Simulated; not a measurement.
# O4Co2Li2, PBEsol +U: a self-consistent calculation at fixed positions

Program: an electronic-structure code (development build), plane waves with its own PAW datasets. The cell is strained, with displaced atoms. It was generated, and needn't be a real material.

## Input

Lengths are in Å, energies in eV and positions fractional. Keys for the starting density, mixing and convergence are left out.

```yaml
crystal:
  lattice:
    - [4.098685, 2.40572, -0.010313]
    - [-1.371049, 2.41407, 0.003293]
    - [1.354908, 0.801699, 4.596438]
  atoms:
    - { symbol: O, position: [0.270848, 0.435068, 0.68309] }
    - { symbol: O, position: [0.774507, 0.972344, 0.677132] }
    - { symbol: O, position: [0.222199, 0.931814, 0.330413] }
    - { symbol: O, position: [0.741097, 0.489778, 0.303487] }
    - { symbol: Co, position: [0.982546, 0.044831, 0.985554], spin: 3.0 }
    - { symbol: Co, position: [0.496908, 0.48932, 0.02142], spin: 3.0 }
    - { symbol: Li, position: [0.994932, 0.471173, 0.479678] }
    - { symbol: Li, position: [0.495987, 0.010648, 0.51138] }
kpoints:
  mp_grid: { grid: [4, 6, 4], shift: [0.0, 0.5, 0.0] }
magnetization:
  spin_polarized: true
scf:
  occupations: { method: fermi_dirac }
hamiltonian:
  pseudopotentials: { kind: paw }
  xc: pbesol
  hubbard:
    projectors: all-electron-ortho-atomic
    sites:
      - { species: Co, l: d, u_eff: 4.38 }
      - { species: O, l: p, u_eff: 0.0 }
    v: [{ species: [Co, O], l: [d, p], v: 1.32, r_cut: 2.38 }]
basis:
  ecutwfc: 420
```

## Result

- Free energy: -12827.8963 eV per cell, -1603.4870 eV per atom (its zero depends on the PAW datasets)
- Energy extrapolated to zero smearing: -12827.8615 eV per cell
- Valence electrons: 64
- k-points at the start of the run: 48
- Spin: collinear
- Total spin moment of the cell: about 6.0 μB

Electrons near each atom are the smooth valence density's integral over a sphere (radii in Å: O 0.95, Co 1.39, Li 1.40). The spheres may overlap, only waves up to 11 Å⁻¹ are summed, and the values aren't ionic charges. The spin moments are the program's own, from other spheres that don't overlap.

| Atom | Electrons | Spin moment, μB |
|---|---|---|
| O 1 | 5.61 | 0.29 |
| O 2 | 5.61 | 0.14 |
| O 3 | 5.61 | 0.03 |
| O 4 | 5.65 | 0.28 |
| Co 5 | 16.62 | 2.64 |
| Co 6 | 16.55 | 2.20 |
| Li 7 | 6.63 | 0.01 |
| Li 8 | 6.32 | 0.01 |

Long-wave Fourier components of the smooth valence density, as its integral over the cell times exp(-iG·r), in electrons:

| h k l | d, Å | Re | Im |
|---|---|---|---|
| 0 0 1 | 4.600 | 15.3 | -0.83 |
| 1 0 0 | 4.499 | 0.60 | 1.39 |
| 1 0 1 | 3.906 | -0.15 | 4.06 |
| 1 0 -1 | 2.797 | -0.65 | -0.42 |
| 0 1 0 | 2.776 | -0.60 | -4.05 |
| 1 0 2 | 2.382 | 0.48 | 6.13 |
| 0 1 1 | 2.379 | 0.92 | -0.19 |
| 1 1 0 | 2.376 | 19.5 | -0.69 |
| 0 1 -1 | 2.374 | -3.06 | -7.11 |
| 1 -1 0 | 2.349 | 19.4 | 3.04 |
| 2 0 1 | 2.340 | 20.0 | 1.90 |
| 0 0 2 | 2.300 | 14.7 | -0.98 |
| 1 1 1 | 2.277 | 11.5 | -4.48 |
| 2 0 0 | 2.250 | 10.6 | 3.25 |

This state isn't known to be the ground state.
